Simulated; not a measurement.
# Ta5As4P, PBE: a self-consistent calculation at fixed positions

Program: an electronic-structure code (development build), plane waves with its own PAW datasets. The cell is a crystal's, with a point defect. It was generated, and needn't be a real material.

## Input

Lengths are in Å, energies in eV and positions fractional. Keys for the starting density, mixing and convergence are left out.

```yaml
crystal:
  lattice:
    - [-0.069597, 0.075207, 3.524587]
    - [4.961541, -5.026315, 1.555459]
    - [5.227625, 5.222802, -1.75428]
  atoms:
    - { symbol: Ta, position: [0.9907, 0.994888, 0.993245] }
    - { symbol: As, position: [0.313257, 0.778395, 0.340285] }
    - { symbol: As, position: [0.000543, 0.654789, 0.766652] }
    - { symbol: As, position: [0.68319, 0.246169, 0.668863] }
    - { symbol: As, position: [0.937539, 0.349972, 0.245012] }
    - { symbol: Ta, position: [0.371794, 0.93409, 0.660783] }
    - { symbol: Ta, position: [0.312713, 0.324082, 0.938707] }
    - { symbol: Ta, position: [0.600624, 0.055926, 0.324439] }
    - { symbol: Ta, position: [0.679397, 0.66608, 0.063955] }
    - { symbol: P, position: [0.706996, 0.494416, 0.482978] }
kpoints:
  mp_grid: { grid: [5, 3, 3], shift: [0.0, 0.5, 0.5] }
magnetization:
  spin_polarized: false
scf:
  occupations: { method: fermi_dirac }
  lower_state_search: "off"
hamiltonian:
  pseudopotentials: { kind: paw }
  xc: pbe
basis:
  ecutwfc: 420
```

## Result

- Free energy: -69841.7812 eV per cell, -6984.1781 eV per atom (its zero depends on the PAW datasets)
- Energy extrapolated to zero smearing: -69841.6655 eV per cell
- Valence electrons: 130
- k-points at the start of the run: 23
- Spin: not polarised

Electrons near each atom are the smooth valence density's integral over a sphere (radii in Å: Ta 1.40, As 1.40, P 1.39). The spheres may overlap, only waves up to 11 Å⁻¹ are summed, and the values aren't ionic charges.

| Atom | Electrons |
|---|---|
| Ta 1 | 11.12 |
| As 2 | 14.47 |
| As 3 | 14.27 |
| As 4 | 14.31 |
| As 5 | 14.35 |
| Ta 6 | 11.11 |
| Ta 7 | 11.13 |
| Ta 8 | 11.15 |
| Ta 9 | 11.13 |
| P 10 | 4.66 |

Long-wave Fourier components of the smooth valence density, as its integral over the cell times exp(-iG·r), in electrons:

| h k l | d, Å | Re | Im |
|---|---|---|---|
| 0 0 1 | 7.391 | 4.86 | -0.32 |
| 0 1 0 | 7.104 | 4.33 | 0.57 |
| 0 1 -1 | 5.156 | -7.96 | 0.63 |
| 0 1 1 | 5.089 | -5.60 | -1.10 |
| 0 0 2 | 3.696 | -19.3 | 2.53 |
| 0 2 0 | 3.552 | -15.9 | 4.45 |
| 1 0 0 | 3.376 | 1.72 | 5.32 |
| 1 0 -1 | 3.369 | 12.6 | -2.22 |
| 0 1 -2 | 3.296 | 11.9 | 0.55 |
| 1 1 -1 | 3.288 | 12.9 | 5.60 |
| 1 1 0 | 3.286 | 2.48 | -5.29 |
| 0 1 2 | 3.261 | -2.70 | 1.91 |
| 0 2 -1 | 3.218 | -7.35 | -0.88 |
| 0 2 1 | 3.185 | 13.2 | -5.59 |

This state isn't known to be the ground state.
